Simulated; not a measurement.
# Ni4P4Tm2, PBE +U: a self-consistent calculation at fixed positions

Program: an electronic-structure code (development build), plane waves with its own PAW datasets. The cell is strained, with displaced atoms. It was generated, and needn't be a real material.

## Input

Lengths are in Å, energies in eV and positions fractional. Keys for the starting density, mixing and convergence are left out.

```yaml
crystal:
  lattice:
    - [-2.006866, 1.96456, 4.778567]
    - [3.855209, 0.063278, -0.091079]
    - [2.133423, 5.691696, -4.643657]
  atoms:
    - { symbol: Ni, position: [0.141724, 0.208734, 0.665075], spin: 2.0 }
    - { symbol: Ni, position: [0.689237, 0.293467, 0.164986], spin: -2.0 }
    - { symbol: Ni, position: [0.36653, 0.815384, 0.867901], spin: 2.0 }
    - { symbol: Ni, position: [0.902185, 0.777881, 0.344402], spin: -2.0 }
    - { symbol: P, position: [0.012228, 0.358259, 0.333611] }
    - { symbol: P, position: [0.613215, 0.283939, 0.810273] }
    - { symbol: P, position: [0.460568, 0.666151, 0.168891] }
    - { symbol: P, position: [0.961213, 0.589205, 0.689844] }
    - { symbol: Tm, position: [0.032429, 0.047857, 0.021424], spin: 2.0 }
    - { symbol: Tm, position: [0.540793, 0.047865, 0.482539], spin: -2.0 }
kpoints:
  mp_grid: { grid: [4, 5, 3], shift: [0.0, 0.0, 0.0] }
magnetization:
  spin_polarized: true
scf:
  occupations: { method: tetrahedron }
hamiltonian:
  pseudopotentials: { kind: paw }
  xc: pbe
  hubbard:
    projectors: all-electron-ortho-atomic
    sites: [{ species: Tm, l: f, u_eff: 2.94 }]
basis:
  ecutwfc: 420
```

## Result

- Free energy: -52207.6749 eV per cell, -5220.7675 eV per atom (its zero depends on the PAW datasets)
- Valence electrons: 138
- k-points at the start of the run: 31
- Spin: collinear
- Total spin moment of the cell: about 0.1 μB

Electrons near each atom are the smooth valence density's integral over a sphere (radii in Å: Ni 1.38, P 1.39, Tm 1.40). The spheres may overlap, only waves up to 11 Å⁻¹ are summed, and the values aren't ionic charges. The spin moments are the program's own, from other spheres that don't overlap.

| Atom | Electrons | Spin moment, μB |
|---|---|---|
| Ni 1 | 18.34 | -0.01 |
| Ni 2 | 18.86 | 0.00 |
| Ni 3 | 18.80 | 0.00 |
| Ni 4 | 18.79 | 0.00 |
| P 5 | 6.67 | 0.00 |
| P 6 | 5.67 | 0.00 |
| P 7 | 5.12 | 0.00 |
| P 8 | 5.33 | 0.00 |
| Tm 9 | 21.10 | 1.41 |
| Tm 10 | 21.04 | -1.32 |

Long-wave Fourier components of the smooth valence density, as its integral over the cell times exp(-iG·r), in electrons:

| h k l | d, Å | Re | Im |
|---|---|---|---|
| 0 0 1 | 6.996 | 1.88 | -6.19 |
| 1 0 0 | 4.932 | 7.58 | 2.72 |
| 1 0 -1 | 4.693 | -26.8 | -2.96 |
| 1 -1 -1 | 3.624 | 24.9 | 3.64 |
| 1 0 1 | 3.588 | 42.7 | -11.6 |
| 0 1 0 | 3.504 | 35.7 | -11.5 |
| 0 0 2 | 3.498 | 6.39 | 1.78 |
| 0 1 1 | 3.412 | 1.27 | 6.48 |
| 1 -1 0 | 3.373 | -5.13 | -7.11 |
| 1 0 -2 | 3.323 | -7.71 | 5.33 |
| 1 -1 -2 | 3.082 | -4.94 | 20.2 |
| 0 1 -1 | 2.912 | -2.47 | -3.15 |
| 0 1 2 | 2.761 | -14.1 | 5.37 |
| 1 -1 1 | 2.668 | -12.4 | 4.09 |

This state isn't known to be the ground state. An open f shell has many self-consistent states, and a run often ends in a higher one.
